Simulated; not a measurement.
# Na2MgC2O6, PBE: a self-consistent calculation at fixed positions

Program: an electronic-structure code (development build), plane waves with its own PAW datasets. The cell matches entry 9000298 of the Crystallography Open Database, at 1.024 times its volume per atom.

## Input

Lengths are in Å, energies in eV and positions fractional. Keys for the starting density, mixing and convergence are left out.

```yaml
crystal:
  lattice:
    - [4.981296, 0.0, 0.0]
    - [-2.490648, 4.313931, 0.0]
    - [-2.490648, 1.437974, 5.512154]
  atoms:
    - { symbol: Na, position: [0.196, 0.804, 0.588] }
    - { symbol: Na, position: [0.804, 0.196, 0.412] }
    - { symbol: Mg, position: [0.0, 0.0, 0.0] }
    - { symbol: C, position: [0.41, 0.59, 0.23] }
    - { symbol: C, position: [0.59, 0.41, 0.77] }
    - { symbol: O, position: [0.703, 0.682, 0.23] }
    - { symbol: O, position: [0.318, 0.791, 0.23] }
    - { symbol: O, position: [0.209, 0.297, 0.23] }
    - { symbol: O, position: [0.297, 0.318, 0.77] }
    - { symbol: O, position: [0.682, 0.209, 0.77] }
    - { symbol: O, position: [0.791, 0.703, 0.77] }
kpoints:
  mp_grid: { grid: [4, 4, 3], shift: [0.0, 0.0, 0.5] }
magnetization:
  spin_polarized: false
scf:
  occupations: { method: cold, width: 0.0333 }
  lower_state_search: "off"
hamiltonian:
  pseudopotentials: { kind: paw }
  xc: pbe
basis:
  ecutwfc: 420
```

## Result

- Free energy: -8808.9040 eV per cell, -800.8095 eV per atom (its zero depends on the PAW datasets)
- Energy extrapolated to zero smearing: -8808.9040 eV per cell
- Valence electrons: 72
- k-points at the start of the run: 26
- Spin: not polarised

Electrons near each atom are the smooth valence density's integral over a sphere (radii in Å: Na 1.40, Mg 1.40, C 1.06, O 0.95). The spheres may overlap, only waves up to 11 Å⁻¹ are summed, and the values aren't ionic charges.

| Atom | Electrons |
|---|---|
| Na 1 | 8.31 |
| Na 2 | 8.31 |
| Mg 3 | 9.58 |
| C 4 | 5.88 |
| C 5 | 5.88 |
| O 6 | 5.98 |
| O 7 | 5.98 |
| O 8 | 5.98 |
| O 9 | 5.98 |
| O 10 | 5.98 |
| O 11 | 5.98 |

Long-wave Fourier components of the smooth valence density, as its integral over the cell times exp(-iG·r), in electrons:

| h k l | d, Å | Re | Im |
|---|---|---|---|
| 0 0 1 | 5.512 | 0.13 | 0.00 |
| 0 1 0 | 4.174 | 3.77 | 0.00 |
| 1 0 0 | 4.174 | 3.77 | 0.00 |
| 1 -1 -1 | 4.174 | 3.77 | 0.00 |
| 0 1 1 | 3.825 | 7.28 | 0.00 |
| 1 0 -1 | 3.825 | 7.28 | 0.00 |
| 1 -1 0 | 3.825 | 7.28 | 0.00 |
| 0 1 -1 | 2.985 | -1.30 | 0.00 |
| 1 0 1 | 2.985 | -1.30 | 0.00 |
| 1 -1 -2 | 2.985 | -1.30 | 0.00 |
| 0 0 2 | 2.756 | -15.8 | 0.00 |
| 0 1 2 | 2.625 | 27.8 | 0.00 |
| 1 0 -2 | 2.625 | 27.8 | 0.00 |
| 1 -1 1 | 2.625 | 27.8 | 0.00 |

This state isn't known to be the ground state.
